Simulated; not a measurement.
# Pd2Th4, a composed functional: a self-consistent calculation at fixed positions

Program: an electronic-structure code (development build), plane waves with its own PAW datasets. The cell matches entry 2310191 of the Crystallography Open Database, at 1.027 times its volume per atom.

## Input

Lengths are in Å, energies in eV and positions fractional. Keys for the starting density, mixing and convergence are left out.

```yaml
crystal:
  lattice:
    - [-3.69729649, 3.69729649, 2.99112799]
    - [3.69729649, -3.69729649, 2.99112799]
    - [3.69729649, 3.69729649, -2.99112799]
  atoms:
    - { symbol: Pd, position: [0.25, 0.25, 0.0] }
    - { symbol: Pd, position: [0.75, 0.75, 0.0] }
    - { symbol: Th, position: [0.66, 0.16, 0.82] }
    - { symbol: Th, position: [0.16, 0.34, 0.5] }
    - { symbol: Th, position: [0.34, 0.84, 0.18] }
    - { symbol: Th, position: [0.84, 0.66, 0.5] }
kpoints:
  mp_grid: { grid: [4, 4, 4], shift: [0.5, 0.5, 0.5] }
magnetization:
  spin_polarized: false
scf:
  occupations: { method: fermi_dirac }
  lower_state_search: "off"
hamiltonian:
  pseudopotentials: { kind: paw }
  xc: { exchange: { rpw86: 0.73, pbe: 0.27 }, correlation: pbe }
basis:
  ecutwfc: 420
```

## Result

- Free energy: -67231.7881 eV per cell, -11205.2980 eV per atom (its zero depends on the PAW datasets)
- Energy extrapolated to zero smearing: -67231.6679 eV per cell
- Valence electrons: 84
- k-points at the start of the run: 11
- Spin: not polarised

Electrons near each atom are the smooth valence density's integral over a sphere (radii in Å: Pd 1.40, Th 1.40). The spheres may overlap, only waves up to 11 Å⁻¹ are summed, and the values aren't ionic charges.

| Atom | Electrons |
|---|---|
| Pd 1 | 17.36 |
| Pd 2 | 17.36 |
| Th 3 | 8.57 |
| Th 4 | 8.57 |
| Th 5 | 8.57 |
| Th 6 | 8.57 |

Long-wave Fourier components of the smooth valence density, as its integral over the cell times exp(-iG·r), in electrons:

| h k l | d, Å | Re | Im |
|---|---|---|---|
| 0 0 1 | 5.229 | 21.7 | 0.00 |
| 1 -1 0 | 5.229 | 21.7 | 0.00 |
| 1 -1 1 | 3.697 | 17.6 | 0.00 |
| 1 -1 -1 | 3.697 | 17.6 | 0.00 |
| 1 1 -1 | 2.991 | -8.41 | 0.00 |
| 0 1 1 | 2.894 | 10.6 | 0.00 |
| 0 1 -2 | 2.894 | -10.6 | 0.00 |
| 1 0 1 | 2.894 | -10.6 | 0.00 |
| 1 0 -2 | 2.894 | 10.6 | 0.00 |
| 1 -2 0 | 2.894 | -10.6 | 0.00 |
| 1 -2 1 | 2.894 | 10.6 | 0.00 |
| 2 -1 0 | 2.894 | 10.6 | 0.00 |
| 2 -1 -1 | 2.894 | -10.6 | 0.00 |
| 0 0 2 | 2.614 | 22.6 | 0.00 |

This state isn't known to be the ground state.
